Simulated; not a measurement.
# Cu2Ir4S8, PBE: a self-consistent calculation at fixed positions

Program: an electronic-structure code (development build), plane waves with its own PAW datasets. The cell is a slab in vacuum. It was generated, and needn't be a real material.

## Input

Lengths are in Å, energies in eV and positions fractional. Keys for the starting density, mixing and convergence are left out.

```yaml
crystal:
  lattice:
    - [7.012009, 0.0, 0.0]
    - [0.301883, -6.692634, 0.0]
    - [0.0, 0.0, 21.59634632]
  atoms:
    - { symbol: Cu, position: [0.943906, 0.050483, 0.41102643] }
    - { symbol: Cu, position: [0.452967, 0.051827, 0.53302958] }
    - { symbol: Ir, position: [0.934308, 0.299012, 0.58678614] }
    - { symbol: Ir, position: [0.692602, 0.569174, 0.46513483] }
    - { symbol: Ir, position: [0.922735, 0.801678, 0.57890461] }
    - { symbol: Ir, position: [0.197937, 0.582949, 0.46653602] }
    - { symbol: S, position: [0.427859, 0.807934, 0.45658783] }
    - { symbol: S, position: [0.703031, 0.557184, 0.57742887] }
    - { symbol: S, position: [0.445845, 0.315405, 0.46025655] }
    - { symbol: S, position: [0.187816, 0.567793, 0.57505597] }
    - { symbol: S, position: [0.955941, 0.299384, 0.47923667] }
    - { symbol: S, position: [0.704537, 0.043057, 0.58897357] }
    - { symbol: S, position: [0.951513, 0.792307, 0.4699595] }
    - { symbol: S, position: [0.202203, 0.053224, 0.58786383] }
kpoints:
  mp_grid: { grid: [3, 3, 1], shift: [0.5, 0.5, 0.0] }
magnetization:
  spin_polarized: false
scf:
  occupations: { method: fermi_dirac }
hamiltonian:
  pseudopotentials: { kind: paw }
  xc: pbe
basis:
  ecutwfc: 420
efield:
  axis: 3
  dipole_correction: true
  amplitude: -0.196
```

## Result

- Free energy: -68205.8048 eV per cell, -4871.8432 eV per atom (its zero depends on the PAW datasets)
- Energy extrapolated to zero smearing: -68205.6114 eV per cell
- Valence electrons: 154
- k-points at the start of the run: 5
- Spin: not polarised

Electrons near each atom are the smooth valence density's integral over a sphere (radii in Å: Cu 1.40, Ir 1.40, S 1.32). The spheres may overlap, only waves up to 11 Å⁻¹ are summed, and the values aren't ionic charges.

| Atom | Electrons |
|---|---|
| Cu 1 | 18.45 |
| Cu 2 | 18.96 |
| Ir 3 | 15.97 |
| Ir 4 | 15.88 |
| Ir 5 | 16.19 |
| Ir 6 | 16.19 |
| S 7 | 5.44 |
| S 8 | 5.45 |
| S 9 | 5.28 |
| S 10 | 5.33 |
| S 11 | 5.42 |
| S 12 | 5.63 |
| S 13 | 5.78 |
| S 14 | 5.35 |

Long-wave Fourier components of the smooth valence density, as its integral over the cell times exp(-iG·r), in electrons:

| h k l | d, Å | Re | Im |
|---|---|---|---|
| 0 0 1 | 21.596 | -140 | 10.3 |
| 0 0 2 | 10.798 | 103 | -15.5 |
| 0 0 3 | 7.199 | -54.4 | 13.3 |
| 1 0 0 | 7.005 | 27.2 | 13.0 |
| 0 1 0 | 6.693 | 7.17 | 3.50 |
| 1 0 1 | 6.663 | -24.1 | -7.93 |
| 1 0 -1 | 6.663 | -18.6 | -12.8 |
| 0 1 1 | 6.393 | -2.60 | -3.35 |
| 0 1 -1 | 6.393 | -6.68 | -5.30 |
| 1 0 2 | 5.877 | 10.5 | 0.10 |
| 1 0 -2 | 5.877 | 1.66 | 6.90 |
| 0 1 2 | 5.689 | -5.82 | 2.88 |
| 0 1 -2 | 5.689 | 2.06 | 9.78 |
| 0 0 4 | 5.399 | 9.10 | -4.74 |

This state isn't known to be the ground state.
